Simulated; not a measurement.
# La2Fe2As2O2, r2SCAN: a self-consistent calculation at fixed positions

Program: an electronic-structure code (development build), plane waves with its own PAW datasets. The cell matches entry 4107570 of the Crystallography Open Database, at 1.004 times its volume per atom.

## Input

Lengths are in Å, energies in eV and positions fractional. Keys for the starting density, mixing and convergence are left out.

```yaml
crystal:
  lattice:
    - [4.04052667, 0.0, 0.0]
    - [0.0, 4.04052667, 0.0]
    - [0.0, 0.0, 8.75215648]
  atoms:
    - { symbol: La, position: [0.25, 0.25, 0.14154] }
    - { symbol: La, position: [0.75, 0.75, 0.85846] }
    - { symbol: Fe, position: [0.75, 0.25, 0.5] }
    - { symbol: Fe, position: [0.25, 0.75, 0.5] }
    - { symbol: As, position: [0.25, 0.25, 0.6512] }
    - { symbol: As, position: [0.75, 0.75, 0.3488] }
    - { symbol: O, position: [0.75, 0.25, 0.0] }
    - { symbol: O, position: [0.25, 0.75, 0.0] }
kpoints:
  mp_grid: { grid: [5, 5, 2], shift: [0.5, 0.5, 0.5] }
magnetization:
  spin_polarized: true
scf:
  occupations: { method: fermi_dirac }
hamiltonian:
  pseudopotentials: { kind: paw }
  xc: r2scan
basis:
  ecutwfc: 500
```

## Result

- Free energy: -32377.9197 eV per cell, -4047.2400 eV per atom (its zero depends on the PAW datasets)
- Energy extrapolated to zero smearing: -32377.8548 eV per cell
- Valence electrons: 96
- k-points at the start of the run: 25 (the crystal's symmetry wasn't imposed)
- Spin: collinear
- Total spin moment of the cell: about 0.0 μB

Electrons near each atom are the smooth valence density's integral over a sphere (radii in Å: La 1.40, Fe 1.40, As 1.40, O 0.95). The spheres may overlap, only waves up to 11 Å⁻¹ are summed, and the values aren't ionic charges. The spin moments are the program's own, from other spheres that don't overlap.

| Atom | Electrons | Spin moment, μB |
|---|---|---|
| La 1 | 8.28 | 0.00 |
| La 2 | 8.28 | 0.00 |
| Fe 3 | 15.67 | -2.70 |
| Fe 4 | 15.67 | 2.70 |
| As 5 | 14.40 | 0.00 |
| As 6 | 14.40 | 0.00 |
| O 7 | 5.76 | 0.01 |
| O 8 | 5.76 | -0.01 |

Long-wave Fourier components of the smooth valence density, as its integral over the cell times exp(-iG·r), in electrons:

| h k l | d, Å | Re | Im |
|---|---|---|---|
| 0 0 1 | 8.752 | -23.4 | 0.00 |
| 0 0 2 | 4.376 | 27.1 | 0.00 |
| 0 1 1 | 3.668 | 10.2 | 0.00 |
| 0 1 -1 | 3.668 | -10.2 | 0.00 |
| 1 0 1 | 3.668 | 10.2 | 0.00 |
| 1 0 -1 | 3.668 | -10.2 | 0.00 |
| 0 1 2 | 2.969 | -26.7 | 0.00 |
| 0 1 -2 | 2.969 | 26.7 | 0.00 |
| 1 0 2 | 2.969 | -26.7 | 0.00 |
| 1 0 -2 | 2.969 | 26.7 | 0.00 |
| 0 0 3 | 2.917 | -1.24 | 0.00 |
| 1 1 0 | 2.857 | 4.09 | 0.00 |
| 1 -1 0 | 2.857 | -4.09 | 0.00 |
| 1 1 1 | 2.716 | -6.21 | 0.00 |

This state isn't known to be the ground state.
